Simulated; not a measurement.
# Te4Sn4U4, PBE +U: a self-consistent calculation at fixed positions

Program: an electronic-structure code (development build), plane waves with its own PAW datasets. The cell matches entry 1537527 of the Crystallography Open Database, at 1.022 times its volume per atom.

## Input

Lengths are in Å, energies in eV and positions fractional. Keys for the starting density, mixing and convergence are left out.

```yaml
crystal:
  lattice:
    - [4.29075647, 0.0, 0.0]
    - [0.0, 8.58151293, 0.0]
    - [0.0, 0.0, 9.19809008]
  atoms:
    - { symbol: Te, position: [0.0, 0.25, 0.6287] }
    - { symbol: Te, position: [0.0, 0.75, 0.6287] }
    - { symbol: Te, position: [0.5, 0.0, 0.3713] }
    - { symbol: Te, position: [0.5, 0.5, 0.3713] }
    - { symbol: Sn, position: [0.0, 0.0, 0.0] }
    - { symbol: Sn, position: [0.0, 0.5, 0.0] }
    - { symbol: Sn, position: [0.5, 0.25, 0.0] }
    - { symbol: Sn, position: [0.5, 0.75, 0.0] }
    - { symbol: U, position: [0.0, 0.25, 0.2734], spin: 2.0 }
    - { symbol: U, position: [0.0, 0.75, 0.2734], spin: 2.0 }
    - { symbol: U, position: [0.5, 0.0, 0.7266], spin: 2.0 }
    - { symbol: U, position: [0.5, 0.5, 0.7266], spin: 2.0 }
kpoints:
  mp_grid: { grid: [4, 2, 2], shift: [0.0, 0.0, 0.5] }
magnetization:
  spin_polarized: true
scf:
  occupations: { method: fermi_dirac }
hamiltonian:
  pseudopotentials: { kind: paw }
  xc: pbe
  hubbard:
    projectors: atomic
    sites: [{ species: U, l: f, u: 6.07, j: 0.52 }]
basis:
  ecutwfc: 420
```

## Result

- Free energy: -108380.3253 eV per cell, -9031.6938 eV per atom (its zero depends on the PAW datasets)
- Energy extrapolated to zero smearing: -108380.2312 eV per cell
- Valence electrons: 176
- k-points at the start of the run: 8 (the crystal's symmetry wasn't imposed)
- Spin: collinear
- Total spin moment of the cell: about 11.6 μB

Electrons near each atom are the smooth valence density's integral over a sphere (radii in Å: Te 1.40, Sn 1.40, U 1.40). The spheres may overlap, only waves up to 11 Å⁻¹ are summed, and the values aren't ionic charges. The spin moments are the program's own, from other spheres that don't overlap.

| Atom | Electrons | Spin moment, μB |
|---|---|---|
| Te 1 | 14.24 | -0.08 |
| Te 2 | 14.24 | -0.08 |
| Te 3 | 14.24 | -0.08 |
| Te 4 | 14.24 | -0.08 |
| Sn 5 | 12.32 | -0.03 |
| Sn 6 | 12.32 | -0.03 |
| Sn 7 | 12.32 | -0.03 |
| Sn 8 | 12.32 | -0.03 |
| U 9 | 10.94 | 2.79 |
| U 10 | 10.94 | 2.79 |
| U 11 | 10.94 | 2.79 |
| U 12 | 10.94 | 2.79 |

Long-wave Fourier components of the smooth valence density, as the integral over the cell of the density times exp(-iG·r), in electrons:

| h k l | d, Å | Re | Im |
|---|---|---|---|
| 0 0 1 | 9.198 | 3.56 | 0.00 |
| 0 0 2 | 4.599 | 5.81 | 0.00 |
| 1 0 1 | 3.889 | 0.00 | 2.19 |
| 1 0 -1 | 3.889 | 0.00 | -2.19 |
| 0 2 1 | 3.889 | 0.00 | -2.18 |
| 0 2 -1 | 3.889 | 0.00 | 2.18 |
| 1 1 0 | 3.838 | -0.03 | 0.03 |
| 1 -1 0 | 3.838 | 0.03 | 0.03 |
| 1 1 1 | 3.542 | -0.03 | 0.03 |
| 1 1 -1 | 3.542 | 0.04 | -0.04 |
| 1 -1 1 | 3.542 | -0.04 | -0.04 |
| 1 -1 -1 | 3.542 | 0.03 | 0.03 |
| 1 0 2 | 3.137 | 0.00 | -32.3 |
| 1 0 -2 | 3.137 | 0.00 | 32.3 |

This state isn't known to be the ground state. An open f shell has many self-consistent states, and a run often ends in a higher one.
